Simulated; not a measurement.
# SnMnPd2, HSE06: a self-consistent calculation at fixed positions

Program: an electronic-structure code (development build), plane waves with its own PAW datasets. The cell is strained, with displaced atoms. It was generated, and needn't be a real material.

## Input

Lengths are in Å, energies in eV and positions fractional. Keys for the starting density, mixing and convergence are left out.

```yaml
crystal:
  lattice:
    - [0.138718, 3.214478, 3.180527]
    - [3.067519, 0.10954, 3.209705]
    - [3.066501, 3.242638, 0.110558]
  atoms:
    - { symbol: Sn, position: [0.482457, 0.492514, 0.51445], spin: 0.0 }
    - { symbol: Mn, position: [0.973321, 0.019711, 0.074614], spin: 4.5 }
    - { symbol: Pd, position: [0.287442, 0.255412, 0.24228], spin: 1.0 }
    - { symbol: Pd, position: [0.717788, 0.826769, 0.779041], spin: 1.0 }
kpoints:
  mp_grid: { grid: [3, 3, 3], shift: [0, 0, 0] }
magnetization:
  spin_polarized: true
scf:
  occupations: { method: fermi_dirac }
hamiltonian:
  pseudopotentials: { kind: paw }
  xc: hse06
basis:
  ecutwfc: 420
```

## Result

The hybrid ran on the mesh above. Its free energy and density were then corrected to a 5×5×5 mesh, by adding the change that a PBE run showed between the two meshes.

- Free energy: -23878.6294 eV per cell, -5969.6574 eV per atom (its zero depends on the PAW datasets)
- Valence electrons: 65
- k-points at the start of the run: 14
- Spin: collinear
- Total spin moment of the cell: about 4.6 μB

Electrons near each atom are the smooth valence density's integral over a sphere (radii in Å: Sn 1.40, Mn 1.40, Pd 1.40). The spheres may overlap, only waves up to 11 Å⁻¹ are summed, and the values aren't ionic charges. The spin moments are the program's own, from other spheres that don't overlap.

| Atom | Electrons | Spin moment, μB |
|---|---|---|
| Sn 1 | 12.66 | -0.02 |
| Mn 2 | 14.36 | 4.18 |
| Pd 3 | 17.68 | 0.13 |
| Pd 4 | 17.76 | 0.11 |

Long-wave Fourier components of the smooth valence density, as its integral over the cell times exp(-iG·r), in electrons:

| h k l | d, Å | Re | Im |
|---|---|---|---|
| 1 1 1 | 3.720 | -2.10 | -4.30 |
| 0 1 0 | 3.550 | 7.64 | -3.34 |
| 0 0 1 | 3.547 | 3.86 | -4.48 |
| 1 0 0 | 3.500 | -3.75 | 0.98 |
| 1 0 1 | 3.171 | -5.50 | -1.00 |
| 1 1 0 | 3.137 | -4.35 | 8.42 |
| 0 1 1 | 2.993 | -4.20 | 0.91 |
| 2 1 1 | 2.257 | 30.4 | -7.17 |
| 1 1 2 | 2.226 | 26.5 | -13.3 |
| 1 2 1 | 2.216 | 26.2 | -12.8 |
| 0 1 -1 | 2.203 | 30.1 | 0.38 |
| 1 -1 0 | 2.131 | 27.5 | 6.17 |
| 1 0 -1 | 2.119 | 27.1 | 6.60 |
| 2 1 2 | 1.946 | 0.64 | -5.41 |

This state isn't known to be the ground state.
